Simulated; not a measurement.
# Cr2S4Ru2, r2SCAN +U: a self-consistent calculation at fixed positions

Program: an electronic-structure code (development build), plane waves with its own PAW datasets. The cell is a known structure type with other elements put in, at an estimated volume. It was generated, and needn't be a real material.

## Input

Lengths are in Å, energies in eV and positions fractional. Keys for the starting density, mixing and convergence are left out.

```yaml
crystal:
  lattice:
    - [1.71410052, 0.98963866, 6.71061823]
    - [-1.71410153, 2.96891598, 0.0]
    - [5.14230359, -0.98963866, -6.71061823]
  atoms:
    - { symbol: Cr, position: [0.0, 0.0, 0.0], spin: 2.1 }
    - { symbol: Cr, position: [0.5, 0.0, 0.5], spin: 2.1 }
    - { symbol: S, position: [0.46, 0.27, 0.27], spin: 0.0 }
    - { symbol: S, position: [0.96, 0.27, 0.77], spin: 0.0 }
    - { symbol: S, position: [0.048, 0.726, 0.226], spin: 0.0 }
    - { symbol: S, position: [0.548, 0.726, 0.726], spin: 0.0 }
    - { symbol: Ru, position: [0.31, 0.845, 0.845], spin: 1.4 }
    - { symbol: Ru, position: [0.81, 0.845, 0.345], spin: 1.4 }
  symmetry: { detect: false, time_reversal: true }
kpoints:
  mp_grid: { grid: [4, 6, 3], shift: [0.5, 0.0, 0.0] }
magnetization:
  spin_polarized: true
scf:
  occupations: { method: fermi_dirac }
hamiltonian:
  pseudopotentials: { kind: paw }
  xc: r2scan
  hubbard:
    projectors: all-electron-ortho-atomic
    sites:
      - { species: Cr, l: d, u_eff: 1.54 }
      - { species: Ru, l: d, u_eff: 3.34 }
basis:
  ecutwfc: 500
```

## Result

- Free energy: -22167.4461 eV per cell, -2770.9308 eV per atom (its zero depends on the PAW datasets)
- Energy extrapolated to zero smearing: -22167.4460 eV per cell
- Valence electrons: 84
- k-points at the start of the run: 36
- Spin: collinear
- Total spin moment of the cell: about 0.0 μB

Electrons near each atom are the smooth valence density's integral over a sphere (radii in Å: Cr 1.40, S 1.32, Ru 1.40). The spheres may overlap, only waves up to 11 Å⁻¹ are summed, and the values aren't ionic charges. The spin moments are the program's own, from other spheres that don't overlap.

| Atom | Electrons | Spin moment, μB |
|---|---|---|
| Cr 1 | 13.73 | -2.66 |
| Cr 2 | 13.73 | 2.66 |
| S 3 | 5.61 | -0.03 |
| S 4 | 5.61 | 0.03 |
| S 5 | 5.65 | 0.04 |
| S 6 | 5.65 | -0.04 |
| Ru 7 | 14.74 | 2.09 |
| Ru 8 | 14.74 | -2.09 |

Long-wave Fourier components of the smooth valence density, as its integral over the cell times exp(-iG·r), in electrons:

| h k l | d, Å | Re | Im |
|---|---|---|---|
| 1 0 -1 | 6.711 | 5.74 | -6.47 |
| 2 0 -2 | 3.355 | 30.7 | 9.63 |
| 0 1 0 | 2.937 | 27.7 | 15.7 |
| 0 1 -2 | 2.937 | 27.7 | -15.7 |
| 1 0 1 | 2.937 | 27.7 | -15.6 |
| 1 1 -1 | 2.848 | 2.01 | -16.8 |
| 1 -1 1 | 2.848 | 2.01 | -16.8 |
| 0 0 2 | 2.848 | 2.01 | 16.8 |
| 1 -1 -1 | 2.557 | 11.1 | 11.0 |
| 1 1 -3 | 2.557 | 11.1 | 11.0 |
| 2 0 0 | 2.557 | 11.0 | 11.0 |
| 2 1 -2 | 2.389 | 14.0 | 15.1 |
| 2 -1 0 | 2.389 | 14.0 | 15.1 |
| 1 0 -3 | 2.389 | 14.1 | 15.2 |

This state isn't known to be the ground state.
